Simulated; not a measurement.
# MnInNi2, PBE with spin-orbit coupling: a self-consistent calculation at fixed positions

Program: an electronic-structure code (development build), plane waves with its own PAW datasets. The cell matches entry 1537968 of the Crystallography Open Database, at 1.005 times its volume per atom.

## Input

Lengths are in Å, energies in eV and positions fractional. Keys for the starting density, mixing and convergence are left out.

```yaml
crystal:
  lattice:
    - [0.0, 3.0423, 3.0423]
    - [3.0423, 0.0, 3.0423]
    - [3.0423, 3.0423, 0.0]
  atoms:
    - { symbol: Mn, position: [0.5, 0.5, 0.5] }
    - { symbol: In, position: [0.0, 0.0, 0.0] }
    - { symbol: Ni, position: [0.25, 0.25, 0.25] }
    - { symbol: Ni, position: [0.75, 0.75, 0.75] }
kpoints:
  mp_grid: { grid: [5, 5, 5], shift: [0.0, 0.0, 0.0] }
magnetization:
  noncollinear: true
  spin_orbit: true
scf:
  occupations: { method: fermi_dirac }
hamiltonian:
  pseudopotentials: { kind: paw_fr }
  xc: pbe
basis:
  ecutwfc: 420
```

## Result

- Free energy: -21177.7837 eV per cell, -5294.4459 eV per atom (its zero depends on the PAW datasets)
- Energy extrapolated to zero smearing: -21177.6227 eV per cell
- Valence electrons: 64
- k-points at the start of the run: 10
- Spin: spinor wavefunctions, with every site's spin moment under 0.01 μB

Electrons near each atom are the smooth valence density's integral over a sphere (radii in Å: Mn 1.40, In 1.40, Ni 1.38). The spheres may overlap, only waves up to 11 Å⁻¹ are summed, and the values aren't ionic charges.

| Atom | Electrons |
|---|---|
| Mn 1 | 14.43 |
| In 2 | 11.80 |
| Ni 3 | 17.63 |
| Ni 4 | 17.63 |

Long-wave Fourier components of the smooth valence density, as its integral over the cell times exp(-iG·r), in electrons:

| h k l | d, Å | Re | Im |
|---|---|---|---|
| 0 0 1 | 3.513 | -2.78 | 0.00 |
| 0 1 0 | 3.513 | -2.78 | 0.00 |
| 1 0 0 | 3.513 | -2.78 | 0.00 |
| 1 1 1 | 3.513 | -2.78 | 0.00 |
| 0 1 1 | 3.042 | -9.31 | 0.00 |
| 1 0 1 | 3.042 | -9.31 | 0.00 |
| 1 1 0 | 3.042 | -9.31 | 0.00 |
| 0 1 -1 | 2.151 | 35.4 | 0.00 |
| 1 0 -1 | 2.151 | 35.4 | 0.00 |
| 1 1 2 | 2.151 | 35.4 | 0.00 |
| 1 2 1 | 2.151 | 35.4 | 0.00 |
| 1 -1 0 | 2.151 | 35.4 | 0.00 |
| 2 1 1 | 2.151 | 35.4 | 0.00 |
| 0 1 2 | 1.835 | -2.65 | 0.00 |

A later search on this cell and these settings reached a state 349 meV per atom lower, so the state above isn't the ground state.
